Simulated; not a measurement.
# O8P2Sc2MoNi4, PBE: a self-consistent calculation at fixed positions

Program: an electronic-structure code (development build), plane waves with its own PAW datasets. The cell is a stack of two films. It was generated, and needn't be a real material.

## Input

Lengths are in Å, energies in eV and positions fractional. Keys for the starting density, mixing and convergence are left out.

```yaml
crystal:
  lattice:
    - [4.951079, 0.00014, -0.021706]
    - [-1.125848, -4.818521, 0.082787]
    - [-0.038302, -0.141337, 8.815865]
  atoms:
    - { symbol: O, position: [0.333055, 0.055427, 0.431981] }
    - { symbol: O, position: [0.856948, 0.15266, 0.469143] }
    - { symbol: O, position: [0.938805, 0.668761, 0.438809] }
    - { symbol: O, position: [0.200815, 0.800371, 0.100793] }
    - { symbol: O, position: [0.247544, 0.361921, 0.163699] }
    - { symbol: O, position: [0.379715, 0.619559, 0.502814] }
    - { symbol: O, position: [0.635748, 0.752383, 0.173096] }
    - { symbol: O, position: [0.727054, 0.280117, 0.131185] }
    - { symbol: P, position: [0.208181, 0.797173, 0.527361] }
    - { symbol: P, position: [0.378222, 0.633989, 0.074983] }
    - { symbol: Sc, position: [0.993008, 0.015638, 0.223344] }
    - { symbol: Sc, position: [0.601407, 0.410183, 0.374185] }
    - { symbol: Mo, position: [0.672026, 0.960222, 0.685178] }
    - { symbol: Ni, position: [0.923227, 0.508711, 0.737501] }
    - { symbol: Ni, position: [0.441172, 0.585067, 0.850934] }
    - { symbol: Ni, position: [0.690903, 0.143444, 0.909387] }
    - { symbol: Ni, position: [0.187614, 0.042992, 0.794992] }
kpoints:
  mp_grid: { grid: [4, 4, 2], shift: [0.5, 0.0, 0.0] }
magnetization:
  spin_polarized: false
scf:
  occupations: { method: fermi_dirac }
  lower_state_search: "off"
hamiltonian:
  pseudopotentials: { kind: paw }
  xc: pbe
basis:
  ecutwfc: 420
```

## Result

- Free energy: -38637.4836 eV per cell, -2272.7932 eV per atom (its zero depends on the PAW datasets)
- Energy extrapolated to zero smearing: -38637.3279 eV per cell
- Valence electrons: 166
- k-points at the start of the run: 16
- Spin: not polarised

Electrons near each atom are the smooth valence density's integral over a sphere (radii in Å: O 0.95, P 1.39, Sc 1.40, Mo 1.40, Ni 1.38). The spheres may overlap, only waves up to 11 Å⁻¹ are summed, and the values aren't ionic charges.

| Atom | Electrons |
|---|---|
| O 1 | 5.97 |
| O 2 | 5.56 |
| O 3 | 5.95 |
| O 4 | 6.15 |
| O 5 | 5.94 |
| O 6 | 6.10 |
| O 7 | 5.94 |
| O 8 | 5.52 |
| P 9 | 9.54 |
| P 10 | 9.76 |
| Sc 11 | 10.07 |
| Sc 12 | 10.03 |
| Mo 13 | 12.59 |
| Ni 14 | 17.36 |
| Ni 15 | 17.79 |
| Ni 16 | 17.70 |
| Ni 17 | 17.28 |

Long-wave Fourier components of the smooth valence density, as its integral over the cell times exp(-iG·r), in electrons:

| h k l | d, Å | Re | Im |
|---|---|---|---|
| 0 0 1 | 8.812 | 9.62 | 27.2 |
| 1 0 0 | 4.821 | -6.09 | 8.21 |
| 0 1 0 | 4.817 | 4.96 | -1.88 |
| 0 0 2 | 4.406 | -24.0 | 19.7 |
| 0 1 1 | 4.285 | 1.01 | -5.38 |
| 1 0 -1 | 4.232 | -7.91 | -0.31 |
| 1 0 1 | 4.228 | -11.8 | -1.78 |
| 0 1 -1 | 4.170 | 4.74 | -7.63 |
| 1 -1 0 | 3.877 | -7.07 | 3.11 |
| 1 -1 -1 | 3.584 | 2.45 | 26.5 |
| 1 -1 1 | 3.514 | -5.01 | -3.43 |
| 0 1 2 | 3.304 | 11.9 | -2.24 |
| 1 0 -2 | 3.254 | -15.8 | 16.7 |
| 1 0 2 | 3.251 | -16.0 | -15.1 |

This state isn't known to be the ground state.
